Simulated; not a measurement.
# Ga6NiLu2, PBE: a self-consistent calculation at fixed positions

Program: an electronic-structure code (development build), plane waves with its own PAW datasets. The cell is a known structure type with other elements put in, then strained and with its atoms displaced. It was generated, and needn't be a real material.

## Input

Lengths are in Å, energies in eV and positions fractional. Keys for the starting density, mixing and convergence are left out.

```yaml
crystal:
  lattice:
    - [4.044061, 0.000297, -0.009816]
    - [2.021261, -10.360548, 0.015248]
    - [0.009965, 0.007901, -4.082553]
  atoms:
    - { symbol: Ga, position: [0.717923, 0.588903, 0.50858] }
    - { symbol: Ga, position: [0.340801, 0.402537, 0.472454] }
    - { symbol: Ga, position: [0.060199, 0.87474, 0.495562] }
    - { symbol: Ga, position: [0.901476, 0.149602, 0.462948] }
    - { symbol: Ga, position: [0.431417, 0.157703, 0.040747] }
    - { symbol: Ga, position: [0.560063, 0.853222, 0.018483] }
    - { symbol: Ni, position: [0.484696, 0.9954, 0.516768] }
    - { symbol: Lu, position: [0.161716, 0.663434, 0.989752] }
    - { symbol: Lu, position: [0.8167, 0.338403, 0.971614] }
kpoints:
  mp_grid: { grid: [5, 2, 5], shift: [0.5, 0.0, 0.0] }
magnetization:
  spin_polarized: false
scf:
  occupations: { method: fermi_dirac }
  lower_state_search: "off"
hamiltonian:
  pseudopotentials: { kind: paw }
  xc: pbe
basis:
  ecutwfc: 420
```

## Result

- Free energy: -58004.8500 eV per cell, -6444.9833 eV per atom (its zero depends on the PAW datasets)
- Energy extrapolated to zero smearing: -58004.7527 eV per cell
- Valence electrons: 146
- k-points at the start of the run: 26
- Spin: not polarised

Electrons near each atom are the smooth valence density's integral over a sphere (radii in Å: Ga 1.40, Ni 1.38, Lu 1.40). The spheres may overlap, only waves up to 11 Å⁻¹ are summed, and the values aren't ionic charges.

| Atom | Electrons |
|---|---|
| Ga 1 | 12.00 |
| Ga 2 | 12.02 |
| Ga 3 | 12.09 |
| Ga 4 | 12.11 |
| Ga 5 | 12.08 |
| Ga 6 | 12.04 |
| Ni 7 | 17.80 |
| Lu 8 | 22.90 |
| Lu 9 | 23.00 |

Long-wave Fourier components of the smooth valence density, as its integral over the cell times exp(-iG·r), in electrons:

| h k l | d, Å | Re | Im |
|---|---|---|---|
| 0 1 0 | 10.361 | 2.20 | -1.66 |
| 0 2 0 | 5.180 | -5.64 | 2.71 |
| 0 0 1 | 4.082 | 3.33 | -1.38 |
| 1 0 0 | 3.969 | -5.41 | 2.95 |
| 1 1 0 | 3.969 | 2.60 | 0.94 |
| 0 1 -1 | 3.803 | -17.2 | 4.49 |
| 0 1 1 | 3.793 | -22.0 | -2.76 |
| 1 -1 0 | 3.490 | -35.8 | -6.57 |
| 1 2 0 | 3.490 | -32.3 | -6.38 |
| 0 3 0 | 3.454 | 20.2 | 6.64 |
| 0 2 -1 | 3.212 | -37.8 | -2.30 |
| 0 2 1 | 3.200 | -43.4 | -0.02 |
| 1 -2 0 | 2.894 | -9.84 | 3.46 |
| 1 3 0 | 2.894 | -7.51 | 0.22 |

This state isn't known to be the ground state.
